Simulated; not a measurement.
# RhBrF2, PBEsol: a self-consistent calculation at fixed positions

Program: an electronic-structure code (development build), plane waves with its own PAW datasets. The system is an isolated atom, molecule or cluster in a periodic box.

## Input

Lengths are in Å, energies in eV and positions fractional. Keys for the starting density, mixing and convergence are left out.

```yaml
crystal:
  lattice:
    - [9.295466, 0.0, 0.0]
    - [0.0, 11.889583, 0.0]
    - [0.0, 0.0, 11.119749]
  atoms:
    - { symbol: Rh, position: [0.482669013, 0.430717735, 0.498472668] }
    - { symbol: Br, position: [0.439005911, 0.657706878, 0.481790773] }
    - { symbol: F, position: [0.437818018, 0.342293122, 0.365990506] }
    - { symbol: F, position: [0.562181982, 0.372143136, 0.634009494] }
kpoints:
  mp_grid: { grid: [1, 1, 1], shift: [0.0, 0.0, 0.0] }
magnetization:
  spin_polarized: false
scf:
  occupations: { method: gaussian, width: 0.0716 }
  lower_state_search: "off"
hamiltonian:
  pseudopotentials: { kind: paw }
  xc: pbesol
basis:
  ecutwfc: 420
```

## Result

- Free energy: -10670.9094 eV per cell, -2667.7273 eV per atom (its zero depends on the PAW datasets)
- Energy extrapolated to zero smearing: -10670.9088 eV per cell
- Valence electrons: 38
- k-points at the start of the run: 1
- Spin: not polarised

Electrons near each atom are the smooth valence density's integral over a sphere (radii in Å: Rh 1.40, Br 1.40, F 0.96). The spheres may overlap, only waves up to 11 Å⁻¹ are summed, and the values aren't ionic charges.

| Atom | Electrons |
|---|---|
| Rh 1 | 16.29 |
| Br 2 | 5.85 |
| F 3 | 6.61 |
| F 4 | 6.64 |

Long-wave Fourier components of the smooth valence density, as its integral over the cell times exp(-iG·r), in electrons:

| h k l | d, Å | Re | Im |
|---|---|---|---|
| 0 1 0 | 11.890 | -27.0 | -12.1 |
| 0 0 1 | 11.120 | -31.9 | -0.92 |
| 1 0 0 | 9.296 | -34.4 | -4.10 |
| 0 1 1 | 8.121 | 23.1 | 8.21 |
| 0 1 -1 | 8.121 | 23.2 | 8.64 |
| 1 1 0 | 7.323 | 25.5 | 13.8 |
| 1 -1 0 | 7.323 | 23.8 | -9.07 |
| 1 0 1 | 7.132 | 24.8 | 4.67 |
| 1 0 -1 | 7.132 | 33.0 | 3.07 |
| 1 1 1 | 6.116 | -19.5 | -7.57 |
| 1 1 -1 | 6.116 | -24.6 | -13.5 |
| 1 -1 1 | 6.116 | -18.0 | 3.23 |
| 1 -1 -1 | 6.116 | -22.7 | 8.35 |
| 0 2 0 | 5.945 | 4.36 | 18.6 |

This state isn't known to be the ground state.
